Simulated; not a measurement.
# Fe2K2S4, PBE: a self-consistent calculation at fixed positions

Program: an electronic-structure code (development build), plane waves with its own PAW datasets. The cell is disordered. It was generated, and needn't be a real material.

## Input

Lengths are in Å, energies in eV and positions fractional. Keys for the starting density, mixing and convergence are left out.

```yaml
crystal:
  lattice:
    - [5.196288, -0.016583, 0.095684]
    - [-0.197562, 6.859574, -0.271125]
    - [0.87925, -0.190492, 5.627467]
  atoms:
    - { symbol: Fe, position: [0.272091, 0.785149, 0.566171] }
    - { symbol: Fe, position: [0.514246, 0.081835, 0.813389] }
    - { symbol: K, position: [0.417195, 0.515279, 0.072093] }
    - { symbol: K, position: [0.933187, 0.900721, 0.095288] }
    - { symbol: S, position: [0.567014, 0.391518, 0.537307] }
    - { symbol: S, position: [0.003455, 0.246624, 0.458195] }
    - { symbol: S, position: [0.941333, 0.307381, 0.895602] }
    - { symbol: S, position: [0.767302, 0.721486, 0.583473] }
kpoints:
  mp_grid: { grid: [4, 3, 3], shift: [0.0, 0.5, 0.0] }
magnetization:
  spin_polarized: false
scf:
  occupations: { method: fermi_dirac }
  lower_state_search: "off"
hamiltonian:
  pseudopotentials: { kind: paw }
  xc: pbe
basis:
  ecutwfc: 420
```

## Result

- Free energy: -15638.9428 eV per cell, -1954.8679 eV per atom (its zero depends on the PAW datasets)
- Energy extrapolated to zero smearing: -15638.6094 eV per cell
- Valence electrons: 74
- k-points at the start of the run: 19
- Spin: not polarised

Electrons near each atom are the smooth valence density's integral over a sphere (radii in Å: Fe 1.40, K 1.40, S 1.32). The spheres may overlap, only waves up to 11 Å⁻¹ are summed, and the values aren't ionic charges.

| Atom | Electrons |
|---|---|
| Fe 1 | 15.03 |
| Fe 2 | 14.96 |
| K 3 | 7.89 |
| K 4 | 7.88 |
| S 5 | 5.08 |
| S 6 | 5.02 |
| S 7 | 5.08 |
| S 8 | 5.13 |

Long-wave Fourier components of the smooth valence density, as its integral over the cell times exp(-iG·r), in electrons:

| h k l | d, Å | Re | Im |
|---|---|---|---|
| 0 1 0 | 6.846 | 8.16 | 4.30 |
| 0 0 1 | 5.599 | -4.51 | 16.9 |
| 1 0 0 | 5.118 | -10.5 | -5.39 |
| 0 1 -1 | 4.496 | -0.23 | -21.0 |
| 0 1 1 | 4.188 | 5.57 | -1.14 |
| 1 0 1 | 4.146 | -0.16 | -5.03 |
| 1 -1 0 | 4.139 | -10.6 | -1.95 |
| 1 1 0 | 4.061 | 10.3 | 3.97 |
| 1 -1 1 | 3.661 | 16.3 | -16.9 |
| 1 0 -1 | 3.493 | -2.80 | 20.2 |
| 1 1 1 | 3.442 | -7.28 | 3.19 |
| 0 2 0 | 3.423 | -5.06 | 3.02 |
| 1 1 -1 | 3.152 | -7.38 | 20.7 |
| 1 -1 -1 | 3.072 | 3.53 | 21.5 |

This state isn't known to be the ground state.
